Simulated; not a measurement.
# Zn2Mn4O8, r2SCAN: a self-consistent calculation at fixed positions

Program: an electronic-structure code (development build), plane waves with its own PAW datasets. The cell is a slab in vacuum. It was generated, and needn't be a real material.

## Input

Lengths are in Å, energies in eV and positions fractional. Keys for the starting density, mixing and convergence are left out.

```yaml
crystal:
  lattice:
    - [8.041669, 0.0, 0.0]
    - [-0.010011, -6.095213, 0.0]
    - [0.0, 0.0, 18.71349363]
  atoms:
    - { symbol: Zn, position: [0.111288, 0.899953, 0.4542177] }
    - { symbol: Zn, position: [0.868864, 0.40577, 0.45688476] }
    - { symbol: Mn, position: [0.237998, 0.431385, 0.53708807] }
    - { symbol: Mn, position: [0.741091, 0.929167, 0.5386128] }
    - { symbol: Mn, position: [0.486067, 0.656296, 0.45668662] }
    - { symbol: Mn, position: [0.485605, 0.151338, 0.45520429] }
    - { symbol: O, position: [0.720678, 0.123791, 0.45567231] }
    - { symbol: O, position: [0.249676, 0.630863, 0.45718644] }
    - { symbol: O, position: [0.499359, 0.92871, 0.53081303] }
    - { symbol: O, position: [0.477725, 0.429258, 0.52890834] }
    - { symbol: O, position: [0.253669, 0.172732, 0.45569106] }
    - { symbol: O, position: [0.996971, 0.438908, 0.54481773] }
    - { symbol: O, position: [0.980463, 0.934712, 0.5457823] }
    - { symbol: O, position: [0.731799, 0.667649, 0.45689291] }
kpoints:
  mp_grid: { grid: [3, 3, 1], shift: [0.0, 0.0, 0.0] }
magnetization:
  spin_polarized: false
scf:
  occupations: { method: fermi_dirac, width: 0.0385 }
  lower_state_search: "off"
hamiltonian:
  pseudopotentials: { kind: paw }
  xc: r2scan
efield:
  axis: 3
  dipole_correction: true
basis:
  ecutwfc: 500
```

## Result

- Free energy: -26799.5808 eV per cell, -1914.2558 eV per atom (its zero depends on the PAW datasets)
- Energy extrapolated to zero smearing: -26799.5430 eV per cell
- Valence electrons: 132
- k-points at the start of the run: 5
- Spin: not polarised

Electrons near each atom are the smooth valence density's integral over a sphere (radii in Å: Zn 1.40, Mn 1.40, O 0.95). The spheres may overlap, only waves up to 11 Å⁻¹ are summed, and the values aren't ionic charges.

| Atom | Electrons |
|---|---|
| Zn 1 | 11.27 |
| Zn 2 | 11.35 |
| Mn 3 | 14.62 |
| Mn 4 | 14.56 |
| Mn 5 | 14.72 |
| Mn 6 | 14.86 |
| O 7 | 5.63 |
| O 8 | 5.66 |
| O 9 | 5.58 |
| O 10 | 5.59 |
| O 11 | 5.61 |
| O 12 | 5.52 |
| O 13 | 5.51 |
| O 14 | 5.59 |

Long-wave Fourier components of the smooth valence density, as the integral over the cell of the density times exp(-iG·r), in electrons:

| h k l | d, Å | Re | Im |
|---|---|---|---|
| 0 0 1 | 18.713 | -126 | -8.45 |
| 0 0 2 | 9.357 | 110 | 15.5 |
| 1 0 0 | 8.042 | -13.2 | -1.57 |
| 1 0 1 | 7.388 | 12.1 | 6.40 |
| 1 0 -1 | 7.388 | 13.6 | -3.37 |
| 0 0 3 | 6.238 | -85.6 | -20.2 |
| 1 0 2 | 6.099 | -10.4 | -10.3 |
| 1 0 -2 | 6.099 | -13.1 | 7.61 |
| 0 1 0 | 6.095 | -0.02 | 0.98 |
| 0 1 1 | 5.795 | 0.07 | -1.07 |
| 0 1 -1 | 5.795 | 0.21 | -0.81 |
| 0 1 2 | 5.107 | -0.36 | 1.04 |
| 0 1 -2 | 5.107 | -0.59 | 0.58 |
| 1 0 3 | 4.929 | 8.47 | 12.8 |

This state isn't known to be the ground state. Spin polarisation was switched off, and a magnetic state may lie much lower.
